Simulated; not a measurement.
# CoCN2, a composed functional: a self-consistent calculation at fixed positions

Program: an electronic-structure code (development build), plane waves with its own PAW datasets. The cell is a known structure type with other elements put in, at an estimated volume. It was generated, and needn't be a real material.

## Input

Lengths are in Å, energies in eV and positions fractional. Keys for the starting density, mixing and convergence are left out.

```yaml
crystal:
  lattice:
    - [3.319273, 0.0, 0.0]
    - [-1.659636, 2.874581, 0.0]
    - [-1.659636, 0.958194, 4.726695]
  atoms:
    - { symbol: Co, position: [0.0, 0.0, 0.0001], spin: 3.0 }
    - { symbol: C, position: [0.5, 0.5, 0.5] }
    - { symbol: "N", position: [0.5855, 0.4145, 0.7565] }
    - { symbol: "N", position: [0.4145, 0.5855, 0.2435] }
kpoints:
  mp_grid: { grid: [6, 6, 4], shift: [0, 0, 0] }
magnetization:
  spin_polarized: true
scf:
  occupations: { method: fermi_dirac }
hamiltonian:
  pseudopotentials: { kind: paw }
  xc:
    exchange: hjs_pbesol
    correlation: pbesol
    exx: { coeff: 0.213, omega: 0.204 }
basis:
  ecutwfc: 420
```

## Result

- Free energy: -6106.4873 eV per cell, -1526.6218 eV per atom (its zero depends on the PAW datasets)
- Energy extrapolated to zero smearing: -6106.4873 eV per cell
- Valence electrons: 31
- k-points at the start of the run: 47
- Spin: collinear
- Total spin moment of the cell: about 3.0 μB

Electrons near each atom are the smooth valence density's integral over a sphere (radii in Å: Co 1.39, C 1.06, N 1.02). The spheres may overlap, only waves up to 11 Å⁻¹ are summed, and the values aren't ionic charges. The spin moments are the program's own, from other spheres that don't overlap.

| Atom | Electrons | Spin moment, μB |
|---|---|---|
| Co 1 | 16.07 | 2.65 |
| C 2 | 5.32 | 0.01 |
| N 3 | 5.40 | 0.05 |
| N 4 | 5.40 | 0.05 |

Long-wave Fourier components of the smooth valence density, as the integral over the cell of the density times exp(-iG·r), in electrons:

| h k l | d, Å | Re | Im |
|---|---|---|---|
| 0 0 1 | 4.727 | 12.0 | -0.01 |
| 0 1 0 | 2.817 | 4.41 | 0.00 |
| 1 0 0 | 2.817 | 4.41 | 0.00 |
| 1 -1 -1 | 2.817 | 4.41 | 0.01 |
| 0 1 1 | 2.664 | 16.4 | -0.01 |
| 1 0 -1 | 2.664 | 16.4 | 0.01 |
| 1 -1 0 | 2.664 | 16.4 | 0.00 |
| 0 0 2 | 2.363 | 6.95 | -0.01 |
| 0 1 -1 | 2.233 | 9.19 | 0.01 |
| 1 0 1 | 2.233 | 9.19 | -0.01 |
| 1 -1 -2 | 2.233 | 9.19 | 0.01 |
| 0 1 2 | 2.019 | 12.3 | -0.01 |
| 1 0 -2 | 2.019 | 12.3 | 0.01 |
| 1 -1 1 | 2.019 | 12.3 | -0.01 |

This state isn't known to be the ground state. A hybrid can settle in a wrong state on a partly filled d or f shell, so these values are doubtful.
